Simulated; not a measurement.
# N8, r2SCAN: a self-consistent calculation at fixed positions

Program: an electronic-structure code (development build), plane waves with its own PAW datasets. The cell is strained, with displaced atoms. It was generated, and needn't be a real material.

## Input

Lengths are in Å, energies in eV and positions fractional. Keys for the starting density, mixing and convergence are left out.

```yaml
crystal:
  lattice:
    - [5.66254272, -0.06214024, -0.00935569]
    - [-0.06214024, 5.55932445, -0.06629859]
    - [-0.00935569, -0.06629859, 5.57750028]
  atoms:
    - { symbol: "N", position: [0.03626971, 0.05412307, 0.0612299] }
    - { symbol: "N", position: [0.44465837, 0.94819562, 0.54061673] }
    - { symbol: "N", position: [0.55532234, 0.45372649, 0.93625858] }
    - { symbol: "N", position: [0.94551697, 0.56291063, 0.43987651] }
    - { symbol: "N", position: [0.94187698, 0.94663724, 0.94423431] }
    - { symbol: "N", position: [0.55243955, 0.05685271, 0.43916832] }
    - { symbol: "N", position: [0.4532196, 0.54052084, 0.0473926] }
    - { symbol: "N", position: [0.04604225, 0.43558797, 0.5601786] }
kpoints:
  mp_grid: { grid: [3, 3, 3], shift: [0.5, 0.5, 0.5] }
magnetization:
  spin_polarized: false
scf:
  occupations: { method: cold, width: 0.046 }
  lower_state_search: "off"
hamiltonian:
  pseudopotentials: { kind: paw }
  xc: r2scan
basis:
  ecutwfc: 500
```

## Result

- Free energy: -3076.1586 eV per cell, -384.5198 eV per atom (its zero depends on the PAW datasets)
- Energy extrapolated to zero smearing: -3076.1586 eV per cell
- Valence electrons: 40
- k-points at the start of the run: 14
- Spin: not polarised

Electrons near each atom are the smooth valence density's integral over a sphere (radii in Å: N 1.02). The spheres may overlap, only waves up to 11 Å⁻¹ are summed, and the values aren't ionic charges.

| Atom | Electrons |
|---|---|
| N 1 | 5.87 |
| N 2 | 5.81 |
| N 3 | 6.04 |
| N 4 | 5.36 |
| N 5 | 5.87 |
| N 6 | 5.81 |
| N 7 | 6.04 |
| N 8 | 5.36 |

Long-wave Fourier components of the smooth valence density, as its integral over the cell times exp(-iG·r), in electrons:

| h k l | d, Å | Re | Im |
|---|---|---|---|
| 1 0 0 | 5.662 | 0.10 | 0.94 |
| 0 0 1 | 5.576 | -0.03 | -0.24 |
| 0 1 0 | 5.557 | 0.02 | -0.34 |
| 1 -1 0 | 4.011 | 0.61 | -0.05 |
| 0 1 -1 | 3.984 | -0.62 | 0.88 |
| 1 0 -1 | 3.980 | 0.12 | 0.60 |
| 1 0 1 | 3.965 | 0.10 | 0.53 |
| 1 1 0 | 3.922 | 0.34 | 0.14 |
| 0 1 1 | 3.890 | -0.47 | -0.87 |
| 1 -1 1 | 3.279 | 23.0 | 1.05 |
| 1 1 -1 | 3.238 | 22.7 | 0.12 |
| 1 -1 -1 | 3.234 | 23.1 | 0.08 |
| 1 1 1 | 3.179 | 22.9 | 1.01 |
| 2 0 0 | 2.831 | 19.6 | 0.78 |

This state isn't known to be the ground state.
